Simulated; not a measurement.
# Eu2Cr2O6, PBE +U: a self-consistent calculation at fixed positions

Program: an electronic-structure code (development build), plane waves with its own PAW datasets. The cell is a known structure type with other elements put in, at an estimated volume. It was generated, and needn't be a real material.

## Input

Lengths are in Å, energies in eV and positions fractional. Keys for the starting density, mixing and convergence are left out.

```yaml
crystal:
  lattice:
    - [0.0, 5.633443, 0.0]
    - [5.633443, 0.0, 0.0]
    - [2.816721, 2.816721, -3.987858]
  atoms:
    - { symbol: Eu, position: [0.75, 0.25, 0.5], spin: 7.0 }
    - { symbol: Eu, position: [0.25, 0.75, 0.5], spin: 7.0 }
    - { symbol: Cr, position: [0.0, 0.0, 0.0], spin: 3.0 }
    - { symbol: Cr, position: [0.5, 0.5, 0.0], spin: 3.0 }
    - { symbol: O, position: [0.735, 0.235, 0.0] }
    - { symbol: O, position: [0.235, 0.265, 0.0] }
    - { symbol: O, position: [0.265, 0.765, 0.0] }
    - { symbol: O, position: [0.765, 0.735, 0.0] }
    - { symbol: O, position: [0.25, 0.25, 0.5] }
    - { symbol: O, position: [0.75, 0.75, 0.5] }
kpoints:
  mp_grid: { grid: [4, 4, 5], shift: [0.0, 0.0, 0.5] }
magnetization:
  spin_polarized: true
scf:
  occupations: { method: fermi_dirac }
hamiltonian:
  pseudopotentials: { kind: paw }
  xc: pbe
  hubbard:
    projectors: all-electron-ortho-atomic
    sites:
      - { species: Cr, l: d, u_eff: 1.29 }
      - { species: Eu, l: f, u_eff: 3.65 }
      - { species: O, l: p, u_eff: 0.0 }
    v: [{ species: [Cr, O], l: [d, p], v: 0.86, r_cut: 2.393 }]
basis:
  ecutwfc: 420
```

## Result

- Free energy: -27701.0240 eV per cell, -2770.1024 eV per atom (its zero depends on the PAW datasets)
- Energy extrapolated to zero smearing: -27700.8858 eV per cell
- Valence electrons: 98
- k-points at the start of the run: 27
- Spin: collinear
- Total spin moment of the cell: about 18.0 μB

Electrons near each atom are the smooth valence density's integral over a sphere (radii in Å: Eu 1.40, Cr 1.40, O 0.95). The spheres may overlap, only waves up to 11 Å⁻¹ are summed, and the values aren't ionic charges. The spin moments are the program's own, from other spheres that don't overlap.

| Atom | Electrons | Spin moment, μB |
|---|---|---|
| Eu 1 | 14.61 | 6.53 |
| Eu 2 | 14.61 | 6.53 |
| Cr 3 | 13.96 | 2.00 |
| Cr 4 | 13.96 | 2.00 |
| O 5 | 5.66 | -0.02 |
| O 6 | 5.65 | -0.03 |
| O 7 | 5.66 | -0.02 |
| O 8 | 5.65 | -0.03 |
| O 9 | 5.65 | -0.04 |
| O 10 | 5.65 | -0.04 |

Long-wave Fourier components of the smooth valence density, as the integral over the cell of the density times exp(-iG·r), in electrons:

| h k l | d, Å | Re | Im |
|---|---|---|---|
| 0 0 1 | 3.988 | 8.08 | 0.00 |
| 1 1 1 | 3.983 | 7.86 | 0.00 |
| 1 -1 0 | 3.983 | 7.87 | 0.00 |
| 1 1 0 | 2.818 | 27.2 | 0.00 |
| 1 -1 1 | 2.818 | 27.2 | 0.00 |
| 1 -1 -1 | 2.818 | 27.2 | 0.00 |
| 1 1 2 | 2.818 | 27.2 | 0.00 |
| 0 2 1 | 2.817 | 27.6 | 0.00 |
| 2 0 1 | 2.817 | 27.6 | 0.00 |
| 1 -2 0 | 2.402 | -2.82 | 0.00 |
| 1 -2 -1 | 2.402 | -2.82 | 0.00 |
| 2 -1 0 | 2.402 | 2.82 | 0.00 |
| 1 2 1 | 2.402 | 2.82 | 0.00 |
| 2 1 1 | 2.402 | -2.82 | 0.00 |

A later search on this cell and these settings reached a lower state, so the state above isn't the ground state.
